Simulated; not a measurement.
# AgMgAs, a composed functional: a self-consistent calculation at fixed positions

Program: an electronic-structure code (development build), plane waves with its own PAW datasets. The cell matches entry 1509198 of the Crystallography Open Database, at 0.974 times its volume per atom.

## Input

Lengths are in Å, energies in eV and positions fractional. Keys for the starting density, mixing and convergence are left out.

```yaml
crystal:
  lattice:
    - [0.0, 3.092798, 3.092798]
    - [3.092798, 0.0, 3.092798]
    - [3.092798, 3.092798, 0.0]
  atoms:
    - { symbol: Ag, position: [0.25, 0.25, 0.25] }
    - { symbol: Mg, position: [0.0, 0.0, 0.0] }
    - { symbol: As, position: [0.5, 0.5, 0.5] }
kpoints:
  mp_grid: { grid: [3, 3, 3], shift: [0, 0, 0] }
magnetization:
  spin_polarized: false
scf:
  occupations: { method: fermi_dirac }
hamiltonian:
  pseudopotentials: { kind: paw }
  xc:
    exchange: pbe
    correlation: pbe
    exx: { coeff: 0.174, omega: 0.269 }
basis:
  ecutwfc: 420
```

## Result

The hybrid ran on the mesh above. Its free energy and density were then corrected to a 5×5×5 mesh, by adding the change that a PBE run showed between the two meshes.

- Free energy: -14374.3327 eV per cell, -4791.4442 eV per atom (its zero depends on the PAW datasets)
- Valence electrons: 44
- k-points at the start of the run: 4
- Spin: not polarised

Electrons near each atom are the smooth valence density's integral over a sphere (radii in Å: Ag 1.40, Mg 1.40, As 1.40). The spheres may overlap, only waves up to 11 Å⁻¹ are summed, and the values aren't ionic charges.

| Atom | Electrons |
|---|---|
| Ag 1 | 18.28 |
| Mg 2 | 8.94 |
| As 3 | 14.11 |

Long-wave Fourier components of the smooth valence density, as its integral over the cell times exp(-iG·r), in electrons:

| h k l | d, Å | Re | Im |
|---|---|---|---|
| 0 0 1 | 3.571 | -3.62 | -14.1 |
| 0 1 0 | 3.571 | -3.62 | -14.1 |
| 1 0 0 | 3.571 | -3.62 | -14.1 |
| 1 1 1 | 3.571 | -3.62 | 14.1 |
| 0 1 1 | 3.093 | 4.49 | 0.00 |
| 1 0 1 | 3.093 | 4.49 | 0.00 |
| 1 1 0 | 3.093 | 4.49 | 0.00 |
| 0 1 -1 | 2.187 | 23.1 | 0.00 |
| 1 0 -1 | 2.187 | 23.1 | 0.00 |
| 1 1 2 | 2.187 | 23.1 | 0.00 |
| 1 2 1 | 2.187 | 23.1 | 0.00 |
| 1 -1 0 | 2.187 | 23.1 | 0.00 |
| 2 1 1 | 2.187 | 23.1 | 0.00 |
| 1 1 -1 | 1.865 | -1.09 | -7.48 |

This state isn't known to be the ground state.
